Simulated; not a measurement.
# Ge4LiFe6, LDA: a self-consistent calculation at fixed positions

Program: an electronic-structure code (development build), plane waves with its own PAW datasets. The cell matches entry 8104029 of the Crystallography Open Database, at 1.021 times its volume per atom.

## Input

Lengths are in Å, energies in eV and positions fractional. Keys for the starting density, mixing and convergence are left out.

```yaml
crystal:
  lattice:
    - [5.079553, 0.0, 0.0]
    - [-2.539776, 4.399024, 0.0]
    - [0.0, -2.932679, 6.598213]
  atoms:
    - { symbol: Ge, position: [0.333, 0.666, 0.999] }
    - { symbol: Ge, position: [0.667, 0.334, 0.001] }
    - { symbol: Li, position: [0.0, 0.0, 0.0] }
    - { symbol: Fe, position: [0.603, 0.706, 0.309] }
    - { symbol: Fe, position: [0.603, 0.206, 0.309] }
    - { symbol: Fe, position: [0.103, 0.706, 0.309] }
    - { symbol: Fe, position: [0.397, 0.294, 0.691] }
    - { symbol: Fe, position: [0.897, 0.294, 0.691] }
    - { symbol: Fe, position: [0.397, 0.794, 0.691] }
    - { symbol: Ge, position: [0.126, 0.252, 0.378] }
    - { symbol: Ge, position: [0.874, 0.748, 0.622] }
kpoints:
  mp_grid: { grid: [4, 5, 3], shift: [0.0, 0.0, 0.0] }
magnetization:
  spin_polarized: false
scf:
  occupations: { method: fermi_dirac }
  lower_state_search: "off"
hamiltonian:
  pseudopotentials: { kind: paw }
  xc: lda
basis:
  ecutwfc: 420
```

## Result

- Free energy: -43584.5335 eV per cell, -3962.2303 eV per atom (its zero depends on the PAW datasets)
- Energy extrapolated to zero smearing: -43584.1297 eV per cell
- Valence electrons: 155
- k-points at the start of the run: 31
- Spin: not polarised

Electrons near each atom are the smooth valence density's integral over a sphere (radii in Å: Ge 1.40, Li 1.40, Fe 1.40). The spheres may overlap, only waves up to 11 Å⁻¹ are summed, and the values aren't ionic charges.

| Atom | Electrons |
|---|---|
| Ge 1 | 13.18 |
| Ge 2 | 13.18 |
| Li 3 | 2.82 |
| Fe 4 | 15.94 |
| Fe 5 | 15.94 |
| Fe 6 | 15.94 |
| Fe 7 | 15.94 |
| Fe 8 | 15.94 |
| Fe 9 | 15.94 |
| Ge 10 | 13.25 |
| Ge 11 | 13.25 |

Long-wave Fourier components of the smooth valence density, as its integral over the cell times exp(-iG·r), in electrons:

| h k l | d, Å | Re | Im |
|---|---|---|---|
| 0 0 1 | 6.598 | -22.5 | 0.00 |
| 0 1 -1 | 4.294 | -14.6 | 0.00 |
| 1 0 0 | 4.294 | -14.6 | 0.00 |
| 1 -1 0 | 4.294 | -14.6 | 0.00 |
| 0 1 0 | 4.020 | -16.5 | 0.00 |
| 1 0 -1 | 4.020 | -16.5 | 0.00 |
| 1 -1 1 | 4.020 | -16.5 | 0.00 |
| 0 0 2 | 3.299 | -30.5 | 0.00 |
| 0 1 -2 | 3.288 | -7.88 | 0.00 |
| 1 0 1 | 3.288 | -7.88 | 0.00 |
| 1 -1 -1 | 3.288 | -7.88 | 0.00 |
| 1 -1 2 | 2.943 | 1.56 | 0.00 |
| 0 1 1 | 2.943 | 1.56 | 0.00 |
| 1 0 -2 | 2.943 | 1.56 | 0.00 |

This state isn't known to be the ground state.
